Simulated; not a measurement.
# NaScO4Zr2Ge2H2, r2SCAN: a self-consistent calculation at fixed positions

Program: an electronic-structure code (development build), plane waves with its own PAW datasets. The cell is a stack of two films. It was generated, and needn't be a real material.

## Input

Lengths are in Å, energies in eV and positions fractional. Keys for the starting density, mixing and convergence are left out.

```yaml
crystal:
  lattice:
    - [3.380182, 0.007743, 0.00727]
    - [-0.761494, 4.973237, -0.001385]
    - [0.020146, 0.000531, 9.670925]
  atoms:
    - { symbol: Na, position: [0.656532, 0.71298, 0.178814] }
    - { symbol: Sc, position: [0.908798, 0.247596, 0.040619] }
    - { symbol: O, position: [0.298371, 0.00203, 0.117169] }
    - { symbol: O, position: [0.037893, 0.424732, 0.243083] }
    - { symbol: Zr, position: [0.508216, 0.654395, 0.56046] }
    - { symbol: Zr, position: [0.015285, 0.640174, 0.906121] }
    - { symbol: O, position: [0.024687, 0.196718, 0.460465] }
    - { symbol: O, position: [0.509055, 0.198807, 0.795723] }
    - { symbol: Ge, position: [0.509043, 0.101033, 0.347987] }
    - { symbol: Ge, position: [0.024872, 0.080139, 0.673927] }
    - { symbol: H, position: [0.004951, 0.51899, 0.443083] }
    - { symbol: H, position: [0.509342, 0.504888, 0.783602] }
kpoints:
  mp_grid: { grid: [5, 4, 2], shift: [0.0, 0.5, 0.0] }
magnetization:
  spin_polarized: false
scf:
  occupations: { method: fermi_dirac }
  lower_state_search: "off"
hamiltonian:
  pseudopotentials: { kind: paw }
  xc: r2scan
basis:
  ecutwfc: 500
```

## Result

- Free energy: -22925.3149 eV per cell, -1910.4429 eV per atom (its zero depends on the PAW datasets)
- Energy extrapolated to zero smearing: -22925.2054 eV per cell
- Valence electrons: 98
- k-points at the start of the run: 20
- Spin: not polarised

Electrons near each atom are the smooth valence density's integral over a sphere (radii in Å: Na 1.40, Sc 1.40, O 0.95, Zr 1.40, Ge 1.40, H 0.66). The spheres may overlap, only waves up to 11 Å⁻¹ are summed, and the values aren't ionic charges.

| Atom | Electrons |
|---|---|
| Na 1 | 8.74 |
| Sc 2 | 9.93 |
| O 3 | 5.64 |
| O 4 | 5.56 |
| Zr 5 | 9.85 |
| Zr 6 | 10.11 |
| O 7 | 5.65 |
| O 8 | 5.55 |
| Ge 9 | 12.74 |
| Ge 10 | 12.93 |
| H 11 | 0.62 |
| H 12 | 0.63 |

Long-wave Fourier components of the smooth valence density, as its integral over the cell times exp(-iG·r), in electrons:

| h k l | d, Å | Re | Im |
|---|---|---|---|
| 0 0 1 | 9.671 | -1.34 | -4.22 |
| 0 1 0 | 4.975 | 9.75 | -12.0 |
| 0 0 2 | 4.835 | -3.38 | -6.29 |
| 0 1 1 | 4.424 | -8.72 | 3.80 |
| 0 1 -1 | 4.424 | -6.56 | 3.59 |
| 0 1 2 | 3.468 | 0.40 | -0.96 |
| 0 1 -2 | 3.467 | -13.2 | 5.98 |
| 1 0 0 | 3.342 | 5.24 | 1.99 |
| 0 0 3 | 3.224 | 2.63 | -1.56 |
| 1 0 1 | 3.163 | 11.6 | 12.7 |
| 1 0 -1 | 3.155 | 4.77 | -6.92 |
| 1 -1 0 | 2.988 | -1.11 | 4.63 |
| 1 -1 1 | 2.858 | -7.23 | 4.03 |
| 1 -1 -1 | 2.852 | -10.7 | -19.1 |

This state isn't known to be the ground state.
